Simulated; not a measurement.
# La2NiO4, r2SCAN +U: a self-consistent calculation at fixed positions

Program: an electronic-structure code (development build), plane waves with its own PAW datasets. The cell matches entry 2002192 of the Crystallography Open Database, at 1.015 times its volume per atom.

## Input

Lengths are in Å, energies in eV and positions fractional. Keys for the starting density, mixing and convergence are left out.

```yaml
crystal:
  lattice:
    - [-1.94413328, 1.94413328, 6.35448682]
    - [1.94413328, -1.94413328, 6.35448682]
    - [1.94413328, 1.94413328, -6.35448682]
  atoms:
    - { symbol: La, position: [0.3614, 0.3614, 0.0] }
    - { symbol: La, position: [0.6386, 0.6386, 0.0] }
    - { symbol: Ni, position: [0.0, 0.0, 0.0] }
    - { symbol: O, position: [0.5, 0.0, 0.5] }
    - { symbol: O, position: [0.0, 0.5, 0.5] }
    - { symbol: O, position: [0.177, 0.177, 0.0] }
    - { symbol: O, position: [0.823, 0.823, 0.0] }
kpoints:
  mp_grid: { grid: [5, 5, 7], shift: [0.5, 0.5, 0.0] }
magnetization:
  spin_polarized: true
scf:
  occupations: { method: gaussian, width: 0.0304 }
hamiltonian:
  pseudopotentials: { kind: paw }
  xc: r2scan
  hubbard:
    projectors: all-electron-ortho-atomic
    sites:
      - { species: Ni, l: d, u_eff: 3.91 }
      - { species: O, l: p, u_eff: 3.03 }
basis:
  ecutwfc: 500
```

## Result

- Free energy: -20653.6365 eV per cell, -2950.5195 eV per atom (its zero depends on the PAW datasets)
- Energy extrapolated to zero smearing: -20653.6365 eV per cell
- Valence electrons: 64
- k-points at the start of the run: 54
- Spin: collinear
- Total spin moment of the cell: about 2.0 μB

Electrons near each atom are the smooth valence density's integral over a sphere (radii in Å: La 1.40, Ni 1.38, O 0.95). The spheres may overlap, only waves up to 11 Å⁻¹ are summed, and the values aren't ionic charges. The spin moments are the program's own, from other spheres that don't overlap.

| Atom | Electrons | Spin moment, μB |
|---|---|---|
| La 1 | 8.10 | 0.00 |
| La 2 | 8.10 | 0.00 |
| Ni 3 | 18.08 | 1.72 |
| O 4 | 5.84 | 0.07 |
| O 5 | 5.84 | 0.07 |
| O 6 | 5.70 | 0.04 |
| O 7 | 5.70 | 0.04 |

Long-wave Fourier components of the smooth valence density, as its integral over the cell times exp(-iG·r), in electrons:

| h k l | d, Å | Re | Im |
|---|---|---|---|
| 1 1 -1 | 6.354 | 18.3 | 0.00 |
| 0 1 -1 | 3.718 | 12.2 | 0.00 |
| 1 0 0 | 3.718 | 12.2 | 0.00 |
| 0 1 0 | 3.718 | 12.2 | 0.00 |
| 1 0 -1 | 3.718 | 12.2 | 0.00 |
| 2 2 -2 | 3.177 | 12.7 | 0.00 |
| 1 2 -2 | 2.865 | 10.8 | 0.00 |
| 1 2 -1 | 2.865 | 10.8 | 0.00 |
| 2 1 -1 | 2.865 | 10.8 | 0.00 |
| 2 1 -2 | 2.865 | 10.8 | 0.00 |
| 0 0 1 | 2.749 | 19.8 | 0.00 |
| 1 -1 0 | 2.749 | 19.8 | 0.00 |
| 0 2 -1 | 2.523 | -1.74 | 0.00 |
| 1 1 0 | 2.523 | -1.74 | 0.00 |

This state isn't known to be the ground state.
